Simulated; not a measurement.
# Sr2SbO4, PBE: a self-consistent calculation at fixed positions

Program: an electronic-structure code (development build), plane waves with its own PAW datasets. The cell is a known structure type with other elements put in, then strained and with its atoms displaced. It was generated, and needn't be a real material.

## Input

Lengths are in Å, energies in eV and positions fractional. Keys for the starting density, mixing and convergence are left out.

```yaml
crystal:
  lattice:
    - [0.029873, 4.00782, 0.040317]
    - [4.037787, 0.029873, -0.068959]
    - [2.147029, 1.952664, -6.706046]
  atoms:
    - { symbol: Sr, position: [0.330119, 0.340766, 0.276297] }
    - { symbol: Sr, position: [0.695695, 0.703003, 0.693582] }
    - { symbol: Sb, position: [0.019813, 0.990741, 0.975777] }
    - { symbol: O, position: [0.507969, 0.016901, 0.953215] }
    - { symbol: O, position: [0.992712, 0.548229, 0.016159] }
    - { symbol: O, position: [0.177801, 0.090686, 0.714281] }
    - { symbol: O, position: [0.827574, 0.791528, 0.315537] }
kpoints:
  mp_grid: { grid: [5, 5, 3], shift: [0.5, 0.5, 0.5] }
magnetization:
  spin_polarized: false
scf:
  occupations: { method: fermi_dirac }
  lower_state_search: "off"
hamiltonian:
  pseudopotentials: { kind: paw }
  xc: pbe
basis:
  ecutwfc: 420
```

## Result

- Free energy: -15844.5443 eV per cell, -2263.5063 eV per atom (its zero depends on the PAW datasets)
- Energy extrapolated to zero smearing: -15844.5328 eV per cell
- Valence electrons: 59
- k-points at the start of the run: 38
- Spin: not polarised

Electrons near each atom are the smooth valence density's integral over a sphere (radii in Å: Sr 1.40, Sb 1.40, O 0.95). The spheres may overlap, only waves up to 11 Å⁻¹ are summed, and the values aren't ionic charges.

| Atom | Electrons |
|---|---|
| Sr 1 | 8.01 |
| Sr 2 | 8.08 |
| Sb 3 | 14.78 |
| O 4 | 5.81 |
| O 5 | 5.92 |
| O 6 | 5.85 |
| O 7 | 5.57 |

Long-wave Fourier components of the smooth valence density, as its integral over the cell times exp(-iG·r), in electrons:

| h k l | d, Å | Re | Im |
|---|---|---|---|
| 0 0 1 | 6.688 | 16.4 | 2.95 |
| 0 1 1 | 3.901 | 7.18 | 7.16 |
| 1 0 0 | 3.860 | 10.2 | -0.38 |
| 0 1 0 | 3.828 | 11.3 | 4.47 |
| 1 0 1 | 3.817 | 8.61 | -2.21 |
| 0 0 2 | 3.344 | 1.19 | 4.29 |
| 0 1 2 | 3.044 | 7.31 | 6.22 |
| 1 0 -1 | 3.011 | 8.75 | -2.46 |
| 1 0 2 | 2.950 | 8.50 | 0.95 |
| 0 1 -1 | 2.942 | 9.37 | -7.64 |
| 1 1 1 | 2.865 | 16.3 | 2.90 |
| 1 -1 0 | 2.822 | 16.4 | -6.00 |
| 1 1 2 | 2.643 | 0.28 | 1.71 |
| 1 -1 -1 | 2.636 | -6.15 | -2.22 |

This state isn't known to be the ground state.
